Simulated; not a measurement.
# Ba4As2, a composed functional: a self-consistent calculation at fixed positions

Program: an electronic-structure code (development build), plane waves with its own PAW datasets. The cell matches entry 9008352 of the Crystallography Open Database, at 1.041 times its volume per atom.

## Input

Lengths are in Å, energies in eV and positions fractional. Keys for the starting density, mixing and convergence are left out.

```yaml
crystal:
  lattice:
    - [-2.59968714, 2.59968714, 8.79738182]
    - [2.59968714, -2.59968714, 8.79738182]
    - [2.59968714, 2.59968714, -8.79738182]
  atoms:
    - { symbol: Ba, position: [0.5, 0.0, 0.5] }
    - { symbol: Ba, position: [0.0, 0.5, 0.5] }
    - { symbol: Ba, position: [0.325, 0.325, 0.0] }
    - { symbol: Ba, position: [0.675, 0.675, 0.0] }
    - { symbol: As, position: [0.136, 0.136, 0.0] }
    - { symbol: As, position: [0.864, 0.864, 0.0] }
kpoints:
  mp_grid: { grid: [4, 4, 5], shift: [0.5, 0.5, 0.5] }
magnetization:
  spin_polarized: false
scf:
  occupations: { method: fermi_dirac }
  lower_state_search: "off"
hamiltonian:
  pseudopotentials: { kind: paw }
  xc: { exchange: { b88: 0.49, pbe: 0.51 }, correlation: pbe }
basis:
  ecutwfc: 420
```

## Result

- Free energy: -33572.5838 eV per cell, -5595.4306 eV per atom (its zero depends on the PAW datasets)
- Energy extrapolated to zero smearing: -33572.5259 eV per cell
- Valence electrons: 70
- k-points at the start of the run: 26
- Spin: not polarised

Electrons near each atom are the smooth valence density's integral over a sphere (radii in Å: Ba 1.40, As 1.40). The spheres may overlap, only waves up to 11 Å⁻¹ are summed, and the values aren't ionic charges.

| Atom | Electrons |
|---|---|
| Ba 1 | 7.41 |
| Ba 2 | 7.41 |
| Ba 3 | 7.34 |
| Ba 4 | 7.34 |
| As 5 | 13.93 |
| As 6 | 13.93 |

Long-wave Fourier components of the smooth valence density, as its integral over the cell times exp(-iG·r), in electrons:

| h k l | d, Å | Re | Im |
|---|---|---|---|
| 1 1 -1 | 8.797 | 3.23 | 0.00 |
| 0 1 0 | 4.986 | 11.2 | 0.00 |
| 0 1 -1 | 4.986 | 11.2 | 0.00 |
| 1 0 0 | 4.986 | 11.2 | 0.00 |
| 1 0 -1 | 4.986 | 11.2 | 0.00 |
| 2 2 -2 | 4.399 | -15.9 | 0.00 |
| 1 2 -2 | 3.891 | -10.0 | 0.00 |
| 1 2 -1 | 3.891 | -10.0 | 0.00 |
| 2 1 -2 | 3.891 | -10.0 | 0.00 |
| 2 1 -1 | 3.891 | -10.0 | 0.00 |
| 0 0 1 | 3.676 | 23.0 | 0.00 |
| 1 -1 0 | 3.676 | 23.1 | 0.00 |
| 0 2 -1 | 3.392 | -16.2 | 0.00 |
| 1 1 0 | 3.392 | -16.2 | 0.00 |

This state isn't known to be the ground state.
